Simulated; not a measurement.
# MnCl2, a composed functional: a self-consistent calculation at fixed positions

Program: an electronic-structure code (development build), plane waves with its own PAW datasets. The cell is a known structure type with other elements put in, at an estimated volume. It was generated, and needn't be a real material.

## Input

Lengths are in Å, energies in eV and positions fractional. Keys for the starting density, mixing and convergence are left out.

```yaml
crystal:
  lattice:
    - [1.7850482, 3.09179256, 0.0]
    - [-1.7850482, 3.09179256, 0.0]
    - [0.0, 0.0, 5.78157329]
  atoms:
    - { symbol: Mn, position: [0.0, 0.0, 0.0], spin: 4.5 }
    - { symbol: Cl, position: [0.3333, 0.3334, 0.25] }
    - { symbol: Cl, position: [0.6667, 0.6666, 0.75] }
kpoints:
  mp_grid: { grid: [4, 4, 2], shift: [0, 0, 0] }
magnetization:
  spin_polarized: true
scf:
  occupations: { method: fermi_dirac, width: 0.0116 }
hamiltonian:
  pseudopotentials: { kind: paw }
  xc: { exchange: pbesol, correlation: pbesol, exx: { coeff: 0.077 } }
basis:
  ecutwfc: 420
```

## Result

The hybrid ran on the mesh above. Its free energy and density were then corrected to a 6×6×3 mesh, by adding the change that a PBEsol run showed between the two meshes.

- Free energy: -6000.0406 eV per cell, -2000.0135 eV per atom (its zero depends on the PAW datasets)
- Valence electrons: 29
- k-points at the start of the run: 14
- Spin: collinear
- Total spin moment of the cell: about 5.0 μB

Electrons near each atom are the smooth valence density's integral over a sphere (radii in Å: Mn 1.40, Cl 1.28). The spheres may overlap, only waves up to 11 Å⁻¹ are summed, and the values aren't ionic charges. The spin moments are the program's own, from other spheres that don't overlap.

| Atom | Electrons | Spin moment, μB |
|---|---|---|
| Mn 1 | 13.97 | 4.38 |
| Cl 2 | 6.25 | 0.11 |
| Cl 3 | 6.25 | 0.11 |

Long-wave Fourier components of the smooth valence density, as the integral over the cell of the density times exp(-iG·r), in electrons:

| h k l | d, Å | Re | Im |
|---|---|---|---|
| 0 0 1 | 5.782 | 13.2 | 0.00 |
| 0 1 0 | 3.092 | 6.82 | 0.00 |
| 1 1 0 | 3.092 | 6.82 | 0.00 |
| 1 0 0 | 3.092 | 6.82 | 0.00 |
| 0 0 2 | 2.891 | 3.49 | 0.00 |
| 0 1 1 | 2.726 | 4.47 | 0.00 |
| 0 1 -1 | 2.726 | 14.9 | 0.00 |
| 1 0 1 | 2.726 | 4.47 | 0.00 |
| 1 0 -1 | 2.726 | 14.9 | 0.00 |
| 1 1 1 | 2.726 | 14.9 | 0.00 |
| 1 1 -1 | 2.726 | 4.47 | 0.00 |
| 0 1 2 | 2.112 | 9.56 | 0.00 |
| 0 1 -2 | 2.112 | 9.76 | 0.00 |
| 1 1 2 | 2.112 | 9.76 | 0.00 |

This state isn't known to be the ground state. The atoms' spin moments are those before the correction to the finer mesh.
